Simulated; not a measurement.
# Sn3Ag3Lu3, a composed functional: a self-consistent calculation at fixed positions

Program: an electronic-structure code (development build), plane waves with its own PAW datasets. The cell is a known structure type with other elements put in, at an estimated volume, with no exact symmetry. It was generated, and needn't be a real material.

## Input

Lengths are in Å, energies in eV and positions fractional. Keys for the starting density, mixing and convergence are left out.

```yaml
crystal:
  lattice:
    - [3.73434307, 6.53136829, -0.04704711]
    - [-3.68482801, 6.50278063, 0.07489794]
    - [-0.07201039, 0.00949578, 4.36268487]
  atoms:
    - { symbol: Sn, position: [0.00657, 0.00069, 0.002512] }
    - { symbol: Ag, position: [0.248886, 0.757894, 0.497829] }
    - { symbol: Ag, position: [0.75643, 0.998884, 0.50335] }
    - { symbol: Ag, position: [0.007686, 0.251126, 0.506766] }
    - { symbol: Lu, position: [0.578105, 0.422243, 0.007739] }
    - { symbol: Lu, position: [0.41972, 0.003046, 0.005826] }
    - { symbol: Lu, position: [0.002521, 0.581759, 0.002316] }
    - { symbol: Sn, position: [0.333184, 0.334431, 0.505035] }
    - { symbol: Sn, position: [0.666759, 0.671538, 0.498923] }
kpoints:
  mp_grid: { grid: [3, 3, 4], shift: [0.0, 0.0, 0.5] }
magnetization:
  spin_polarized: false
scf:
  occupations: { method: fermi_dirac }
  lower_state_search: "off"
hamiltonian:
  pseudopotentials: { kind: paw }
  xc: { exchange: rpw86, correlation: vwn5 }
basis:
  ecutwfc: 420
```

## Result

- Free energy: -86126.0407 eV per cell, -9569.5601 eV per atom (its zero depends on the PAW datasets)
- Energy extrapolated to zero smearing: -86126.0131 eV per cell
- Valence electrons: 174
- k-points at the start of the run: 18
- Spin: not polarised

Electrons near each atom are the smooth valence density's integral over a sphere (radii in Å: Sn 1.40, Ag 1.40, Lu 1.40). The spheres may overlap, only waves up to 11 Å⁻¹ are summed, and the values aren't ionic charges.

| Atom | Electrons |
|---|---|
| Sn 1 | 12.47 |
| Ag 2 | 18.16 |
| Ag 3 | 18.13 |
| Ag 4 | 18.15 |
| Lu 5 | 22.80 |
| Lu 6 | 22.83 |
| Lu 7 | 22.82 |
| Sn 8 | 12.54 |
| Sn 9 | 12.53 |

Long-wave Fourier components of the smooth valence density, as the integral over the cell of the density times exp(-iG·r), in electrons:

| h k l | d, Å | Re | Im |
|---|---|---|---|
| 1 1 0 | 6.517 | -0.32 | -0.22 |
| 1 0 0 | 6.467 | 0.94 | -1.99 |
| 0 1 0 | 6.424 | 1.21 | 0.34 |
| 0 0 1 | 4.361 | 3.95 | -1.17 |
| 2 1 0 | 3.761 | -10.0 | 5.99 |
| 1 2 0 | 3.736 | -7.95 | -5.51 |
| 1 -1 0 | 3.708 | -6.74 | -6.46 |
| 1 0 -1 | 3.661 | -10.1 | -1.73 |
| 0 1 1 | 3.661 | -9.45 | 0.12 |
| 1 1 1 | 3.632 | -9.05 | 0.11 |
| 1 1 -1 | 3.617 | -8.62 | 1.22 |
| 1 0 1 | 3.572 | -10.2 | 1.26 |
| 0 1 -1 | 3.558 | -11.0 | -0.62 |
| 2 2 0 | 3.258 | 23.7 | -0.15 |

This state isn't known to be the ground state.
